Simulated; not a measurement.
# H16Ru4Pd9, r2SCAN: a self-consistent calculation at fixed positions

Program: an electronic-structure code (development build), plane waves with its own PAW datasets. The cell is a crystal's, with a point defect. It was generated, and needn't be a real material.

## Input

Lengths are in Å, energies in eV and positions fractional. Keys for the starting density, mixing and convergence are left out.

```yaml
crystal:
  lattice:
    - [3.484674, 4.216265, 0.067351]
    - [3.45693, -4.193158, -0.004054]
    - [-0.087168, -0.081898, -9.628555]
  atoms:
    - { symbol: H, position: [0.274821, 0.727301, 0.257697] }
    - { symbol: H, position: [0.279032, 0.719192, 0.759961] }
    - { symbol: H, position: [0.722066, 0.274579, 0.008722] }
    - { symbol: H, position: [0.731675, 0.274832, 0.50503] }
    - { symbol: H, position: [0.723799, 0.270179, 0.243571] }
    - { symbol: H, position: [0.719902, 0.270755, 0.748204] }
    - { symbol: H, position: [0.278811, 0.712757, 0.493658] }
    - { symbol: H, position: [0.276437, 0.721782, 0.994097] }
    - { symbol: Ru, position: [0.131855, 0.863613, 0.374585] }
    - { symbol: Ru, position: [0.134006, 0.86239, 0.880779] }
    - { symbol: Ru, position: [0.867358, 0.135381, 0.124704] }
    - { symbol: Ru, position: [0.867723, 0.127237, 0.62705] }
    - { symbol: H, position: [0.876871, 0.656578, 0.375523] }
    - { symbol: H, position: [0.881316, 0.650577, 0.86934] }
    - { symbol: H, position: [0.127341, 0.34363, 0.124713] }
    - { symbol: H, position: [0.111337, 0.331387, 0.622696] }
    - { symbol: H, position: [0.649871, 0.888188, 0.119143] }
    - { symbol: H, position: [0.669123, 0.884585, 0.627401] }
    - { symbol: H, position: [0.340665, 0.129545, 0.380256] }
    - { symbol: H, position: [0.330418, 0.112184, 0.869953] }
    - { symbol: Pd, position: [0.644738, 0.937699, 0.370334] }
    - { symbol: Pd, position: [0.644393, 0.935526, 0.877037] }
    - { symbol: Pd, position: [0.353802, 0.056214, 0.124773] }
    - { symbol: Pd, position: [0.341279, 0.064268, 0.62494] }
    - { symbol: Pd, position: [0.944507, 0.659256, 0.127896] }
    - { symbol: Pd, position: [0.936187, 0.658832, 0.624908] }
    - { symbol: Pd, position: [0.059275, 0.353426, 0.376692] }
    - { symbol: Pd, position: [0.070057, 0.354452, 0.874074] }
    - { symbol: Pd, position: [0.401656, 0.587563, 0.599641] }
kpoints:
  mp_grid: { grid: [4, 4, 2], shift: [0.5, 0.5, 0.0] }
magnetization:
  spin_polarized: false
scf:
  occupations: { method: fermi_dirac }
  lower_state_search: "off"
hamiltonian:
  pseudopotentials: { kind: paw }
  xc: r2scan
basis:
  ecutwfc: 500
```

## Result

- Free energy: -86681.0077 eV per cell, -2989.0003 eV per atom (its zero depends on the PAW datasets)
- Energy extrapolated to zero smearing: -86680.7765 eV per cell
- Valence electrons: 242
- k-points at the start of the run: 16
- Spin: not polarised

Electrons near each atom are the smooth valence density's integral over a sphere (radii in Å: H 0.66, Ru 1.40, Pd 1.40). The spheres may overlap, only waves up to 11 Å⁻¹ are summed, and the values aren't ionic charges.

| Atom | Electrons |
|---|---|
| H 1 | 0.67 |
| H 2 | 0.68 |
| H 3 | 0.67 |
| H 4 | 0.65 |
| H 5 | 0.66 |
| H 6 | 0.63 |
| H 7 | 0.88 |
| H 8 | 0.69 |
| Ru 9 | 15.63 |
| Ru 10 | 15.72 |
| Ru 11 | 15.65 |
| Ru 12 | 15.72 |
| H 13 | 0.69 |
| H 14 | 0.69 |
| H 15 | 0.67 |
| H 16 | 0.75 |
| H 17 | 0.70 |
| H 18 | 0.76 |
| H 19 | 0.66 |
| H 20 | 0.72 |
| Pd 21 | 17.20 |
| Pd 22 | 17.19 |
| Pd 23 | 17.23 |
| Pd 24 | 17.29 |
| Pd 25 | 17.21 |
| Pd 26 | 17.31 |
| Pd 27 | 17.23 |
| Pd 28 | 17.20 |
| Pd 29 | 17.58 |

Long-wave Fourier components of the smooth valence density, as its integral over the cell times exp(-iG·r), in electrons:

| h k l | d, Å | Re | Im |
|---|---|---|---|
| 0 0 1 | 9.626 | -13.2 | 9.32 |
| 1 0 0 | 5.370 | 43.6 | -10.8 |
| 0 1 0 | 5.336 | 43.9 | 10.6 |
| 0 0 2 | 4.813 | 4.51 | -14.2 |
| 1 0 -1 | 4.740 | 2.67 | 13.2 |
| 0 1 -1 | 4.673 | 14.7 | 2.41 |
| 0 1 1 | 4.661 | 7.19 | -13.4 |
| 1 0 1 | 4.641 | 14.3 | -0.48 |
| 1 -1 0 | 4.204 | -31.1 | 12.9 |
| 1 -1 -1 | 3.877 | 1.39 | -15.5 |
| 1 -1 1 | 3.829 | -13.7 | -3.53 |
| 1 0 -2 | 3.629 | -7.61 | -12.6 |
| 0 1 -2 | 3.580 | 1.02 | -5.71 |
| 0 1 2 | 3.568 | -7.88 | 10.1 |

This state isn't known to be the ground state.
